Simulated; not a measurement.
# GdNi2P2, r2SCAN: a self-consistent calculation at fixed positions

Program: an electronic-structure code (development build), plane waves with its own PAW datasets. The cell is a known structure type with other elements put in, at an estimated volume. It was generated, and needn't be a real material.

## Input

Lengths are in Å, energies in eV and positions fractional. Keys for the starting density, mixing and convergence are left out.

```yaml
crystal:
  lattice:
    - [0.0, 3.85112701, 0.0]
    - [3.85112701, 0.0, 0.0]
    - [1.92556301, 1.92556301, -4.6723083]
  atoms:
    - { symbol: Gd, position: [0.0, 0.0, 0.0] }
    - { symbol: Ni, position: [0.75, 0.25, 0.5] }
    - { symbol: Ni, position: [0.25, 0.75, 0.5] }
    - { symbol: P, position: [0.376, 0.376, 0.248] }
    - { symbol: P, position: [0.624, 0.624, 0.752] }
kpoints:
  mp_grid: { grid: [5, 5, 4], shift: [0.5, 0.5, 0.5] }
magnetization:
  spin_polarized: false
scf:
  occupations: { method: cold, width: 0.0869 }
hamiltonian:
  pseudopotentials: { kind: paw }
  xc: r2scan
basis:
  ecutwfc: 500
```

## Result

- Free energy: -22552.4367 eV per cell, -4510.4873 eV per atom (its zero depends on the PAW datasets)
- Energy extrapolated to zero smearing: -22552.4434 eV per cell
- Valence electrons: 64
- k-points at the start of the run: 50 (the crystal's symmetry wasn't imposed)
- Spin: not polarised

Electrons near each atom are the smooth valence density's integral over a sphere (radii in Å: Gd 1.40, Ni 1.38, P 1.39). The spheres may overlap, only waves up to 11 Å⁻¹ are summed, and the values aren't ionic charges.

| Atom | Electrons |
|---|---|
| Gd 1 | 16.04 |
| Ni 2 | 18.28 |
| Ni 3 | 18.28 |
| P 4 | 5.12 |
| P 5 | 5.12 |

Long-wave Fourier components of the smooth valence density, as its integral over the cell times exp(-iG·r), in electrons:

| h k l | d, Å | Re | Im |
|---|---|---|---|
| 0 0 1 | 4.672 | -17.7 | 0.00 |
| 0 1 0 | 3.561 | 8.59 | 0.00 |
| 1 0 0 | 3.561 | 8.60 | 0.00 |
| 0 1 1 | 3.561 | 8.59 | 0.00 |
| 1 0 1 | 3.561 | 8.59 | 0.00 |
| 1 -1 0 | 2.723 | -13.6 | 0.00 |
| 1 1 1 | 2.723 | -13.6 | 0.00 |
| 0 1 -1 | 2.422 | 9.85 | 0.00 |
| 1 0 -1 | 2.422 | 9.87 | 0.00 |
| 0 1 2 | 2.422 | 9.86 | 0.00 |
| 1 0 2 | 2.422 | 9.86 | 0.00 |
| 1 1 0 | 2.353 | 32.0 | 0.00 |
| 1 -1 1 | 2.353 | 32.0 | 0.00 |
| 1 -1 -1 | 2.353 | 32.0 | 0.00 |

This state isn't known to be the ground state.
